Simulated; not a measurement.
# BaY2NiO5, PBE +U: a self-consistent calculation at fixed positions

Program: an electronic-structure code (development build), plane waves with its own PAW datasets. The cell is strained, with displaced atoms. It was generated, and needn't be a real material.

## Input

Lengths are in Å, energies in eV and positions fractional. Keys for the starting density, mixing and convergence are left out.

```yaml
crystal:
  lattice:
    - [0.04014, 5.803505, 0.057605]
    - [3.725702, 0.026205, 0.081704]
    - [1.75993, 2.858245, -5.829711]
  atoms:
    - { symbol: Ba, position: [0.508825, 0.988765, 0.005174] }
    - { symbol: "Y", position: [0.245502, 0.191438, 0.582452] }
    - { symbol: "Y", position: [0.817965, 0.684964, 0.38319] }
    - { symbol: Ni, position: [0.992079, 0.50989, 0.00671] }
    - { symbol: O, position: [0.400913, 0.650769, 0.722117] }
    - { symbol: O, position: [0.892233, 0.660203, 0.679083] }
    - { symbol: O, position: [0.609955, 0.363916, 0.288338] }
    - { symbol: O, position: [0.089992, 0.365464, 0.300515] }
    - { symbol: O, position: [0.055042, 0.996543, 0.980729] }
kpoints:
  mp_grid: { grid: [4, 5, 3], shift: [0.0, 0.5, 0.0] }
magnetization:
  spin_polarized: true
scf:
  occupations: { method: fermi_dirac }
hamiltonian:
  pseudopotentials: { kind: paw }
  xc: pbe
  hubbard: { projectors: atomic, sites: [{ species: Ni, l: d, u_eff: 5.25 }] }
basis:
  ecutwfc: 420
```

## Result

- Free energy: -22332.2105 eV per cell, -2481.3567 eV per atom (its zero depends on the PAW datasets)
- Energy extrapolated to zero smearing: -22332.2105 eV per cell
- Valence electrons: 80
- k-points at the start of the run: 31
- Spin: collinear
- Total spin moment of the cell: about 2.0 μB

Electrons near each atom are the smooth valence density's integral over a sphere (radii in Å: Ba 1.40, Y 1.40, Ni 1.38, O 0.95). The spheres may overlap, only waves up to 11 Å⁻¹ are summed, and the values aren't ionic charges. The spin moments are the program's own, from other spheres that don't overlap.

| Atom | Electrons | Spin moment, μB |
|---|---|---|
| Ba 1 | 7.38 | 0.00 |
| Y 2 | 8.96 | 0.00 |
| Y 3 | 9.48 | 0.00 |
| Ni 4 | 17.87 | 1.53 |
| O 5 | 5.62 | 0.07 |
| O 6 | 5.60 | 0.07 |
| O 7 | 5.74 | 0.05 |
| O 8 | 5.74 | 0.06 |
| O 9 | 5.78 | 0.07 |

Eigenvalues of the Hubbard occupation matrices (spin up; spin down):

- Ni 4 3d: 0.99 0.99 1.00 1.00 1.00; 0.18 0.33 0.99 0.99 1.00

Long-wave Fourier components of the smooth valence density, as its integral over the cell times exp(-iG·r), in electrons:

| h k l | d, Å | Re | Im |
|---|---|---|---|
| 0 0 1 | 5.894 | 8.76 | -1.88 |
| 1 0 0 | 5.246 | 18.6 | -0.59 |
| 1 0 1 | 5.167 | 20.2 | -2.89 |
| 0 1 0 | 3.594 | -17.4 | 2.12 |
| 0 1 1 | 3.507 | -9.83 | 6.48 |
| 1 0 -1 | 3.283 | 3.89 | 1.83 |
| 1 0 2 | 3.225 | 7.69 | -1.42 |
| 1 1 1 | 3.153 | -1.95 | 2.87 |
| 1 -1 0 | 3.115 | -3.97 | -8.72 |
| 0 0 2 | 2.947 | 9.42 | 0.15 |
| 2 0 1 | 2.901 | 12.1 | -5.64 |
| 1 1 0 | 2.835 | -21.5 | -3.57 |
| 1 -1 1 | 2.783 | -20.3 | 4.41 |
| 0 1 -1 | 2.762 | 5.07 | -2.80 |

This state isn't known to be the ground state.
